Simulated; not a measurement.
# MgSnNi2, PBEsol: a self-consistent calculation at fixed positions

Program: an electronic-structure code (development build), plane waves with its own PAW datasets. The cell is a known structure type with other elements put in, at an estimated volume, with no exact symmetry. It was generated, and needn't be a real material.

## Input

Lengths are in Å, energies in eV and positions fractional. Keys for the starting density, mixing and convergence are left out.

```yaml
crystal:
  lattice:
    - [-0.012215, 2.997311, 3.103754]
    - [3.013925, 0.069732, 3.021807]
    - [3.118654, 3.020092, -0.034996]
  atoms:
    - { symbol: Mg, position: [0.398625, 0.51161, 0.513925] }
    - { symbol: Sn, position: [0.033689, 0.944605, 0.053391] }
    - { symbol: Ni, position: [0.18546, 0.238157, 0.285627], spin: 1.63, spin_axis: [0.84653, -0.49097, -0.20575] }
    - { symbol: Ni, position: [0.744549, 0.724403, 0.735885], spin: 1.63, spin_axis: [-0.51742, 0.43505, -0.73689] }
kpoints:
  mp_grid: { grid: [5, 5, 5], shift: [0.5, 0.5, 0.5] }
magnetization:
  noncollinear: true
  spin_orbit: false
scf:
  occupations: { method: methfessel_paxton, width: 0.0377 }
hamiltonian:
  pseudopotentials: { kind: paw }
  xc: pbesol
basis:
  ecutwfc: 420
```

## Result

The moments were held by a constraint that the input above leaves out: spin_locking {"lock_directions": true}.

- Free energy: -19471.7296 eV per cell, -4867.9324 eV per atom (its zero depends on the PAW datasets)
- Energy extrapolated to zero smearing: -19471.7295 eV per cell
- Valence electrons: 60
- k-points at the start of the run: 63
- Spin: spinor wavefunctions, with every site's spin moment under 0.01 μB

Electrons near each atom are the smooth valence density's integral over a sphere (radii in Å: Mg 1.40, Sn 1.40, Ni 1.38). The spheres may overlap, only waves up to 11 Å⁻¹ are summed, and the values aren't ionic charges.

| Atom | Electrons |
|---|---|
| Mg 1 | 9.51 |
| Sn 2 | 12.67 |
| Ni 3 | 17.84 |
| Ni 4 | 17.80 |

Long-wave Fourier components of the smooth valence density, as its integral over the cell times exp(-iG·r), in electrons:

| h k l | d, Å | Re | Im |
|---|---|---|---|
| 0 0 1 | 3.572 | -3.42 | -2.11 |
| 1 0 0 | 3.536 | 8.24 | -5.34 |
| 1 1 1 | 3.521 | 2.68 | -5.24 |
| 0 1 0 | 3.413 | -0.26 | 3.50 |
| 1 1 0 | 3.078 | -11.5 | -4.06 |
| 0 1 1 | 3.070 | -11.6 | -2.43 |
| 1 0 1 | 2.973 | -13.9 | -4.65 |
| 1 0 -1 | 2.216 | 30.9 | 10.8 |
| 1 1 2 | 2.169 | 32.1 | 3.79 |
| 2 1 1 | 2.156 | 27.2 | 13.4 |
| 1 2 1 | 2.133 | 31.4 | 11.5 |
| 0 1 -1 | 2.121 | 31.7 | 7.62 |
| 1 -1 0 | 2.103 | 30.3 | 3.06 |
| 0 1 2 | 1.879 | 6.10 | -0.27 |
